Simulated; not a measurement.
# Be2Bi2Sn2, a composed functional: a self-consistent calculation at fixed positions

Program: an electronic-structure code (development build), plane waves with its own PAW datasets. The cell is a known structure type with other elements put in, at an estimated volume. It was generated, and needn't be a real material.

## Input

Lengths are in Å, energies in eV and positions fractional. Keys for the starting density, mixing and convergence are left out.

```yaml
crystal:
  lattice:
    - [4.437471, 0.0, 0.0]
    - [0.0, 4.437471, 0.0]
    - [0.0, 0.0, 7.400283]
  atoms:
    - { symbol: Be, position: [0.0, 0.0, 0.0] }
    - { symbol: Be, position: [0.5, 0.5, 0.0] }
    - { symbol: Bi, position: [0.5, 0.0, 0.659] }
    - { symbol: Bi, position: [0.0, 0.5, 0.341] }
    - { symbol: Sn, position: [0.5, 0.0, 0.219] }
    - { symbol: Sn, position: [0.0, 0.5, 0.781] }
kpoints:
  mp_grid: { grid: [4, 4, 3], shift: [0.0, 0.0, 0.5] }
magnetization:
  spin_polarized: false
scf:
  occupations: { method: fermi_dirac }
  lower_state_search: "off"
hamiltonian:
  pseudopotentials: { kind: paw }
  xc: { exchange: pbe, correlation: lda }
basis:
  ecutwfc: 420
```

## Result

- Free energy: -37339.8406 eV per cell, -6223.3068 eV per atom (its zero depends on the PAW datasets)
- Energy extrapolated to zero smearing: -37339.7718 eV per cell
- Valence electrons: 62
- k-points at the start of the run: 12
- Spin: not polarised

Electrons near each atom are the smooth valence density's integral over a sphere (radii in Å: Be 1.31, Bi 1.40, Sn 1.40). The spheres may overlap, only waves up to 11 Å⁻¹ are summed, and the values aren't ionic charges.

| Atom | Electrons |
|---|---|
| Be 1 | 1.44 |
| Be 2 | 1.44 |
| Bi 3 | 12.78 |
| Bi 4 | 12.78 |
| Sn 5 | 12.29 |
| Sn 6 | 12.29 |

Long-wave Fourier components of the smooth valence density, as its integral over the cell times exp(-iG·r), in electrons:

| h k l | d, Å | Re | Im |
|---|---|---|---|
| 0 0 1 | 7.400 | -6.23 | 0.00 |
| 0 1 1 | 3.806 | 0.00 | -2.68 |
| 0 1 -1 | 3.806 | 0.00 | 2.68 |
| 1 0 1 | 3.806 | 0.00 | 2.68 |
| 1 0 -1 | 3.806 | 0.00 | -2.68 |
| 0 0 2 | 3.700 | -24.0 | 0.00 |
| 1 1 0 | 3.138 | -32.4 | 0.00 |
| 1 -1 0 | 3.138 | -32.4 | 0.00 |
| 1 1 1 | 2.889 | 6.01 | 0.00 |
| 1 1 -1 | 2.889 | 6.01 | 0.00 |
| 1 -1 1 | 2.889 | 6.01 | 0.00 |
| 1 -1 -1 | 2.889 | 6.01 | 0.00 |
| 0 1 2 | 2.842 | 0.00 | -19.4 |
| 0 1 -2 | 2.842 | 0.00 | 19.4 |

This state isn't known to be the ground state.
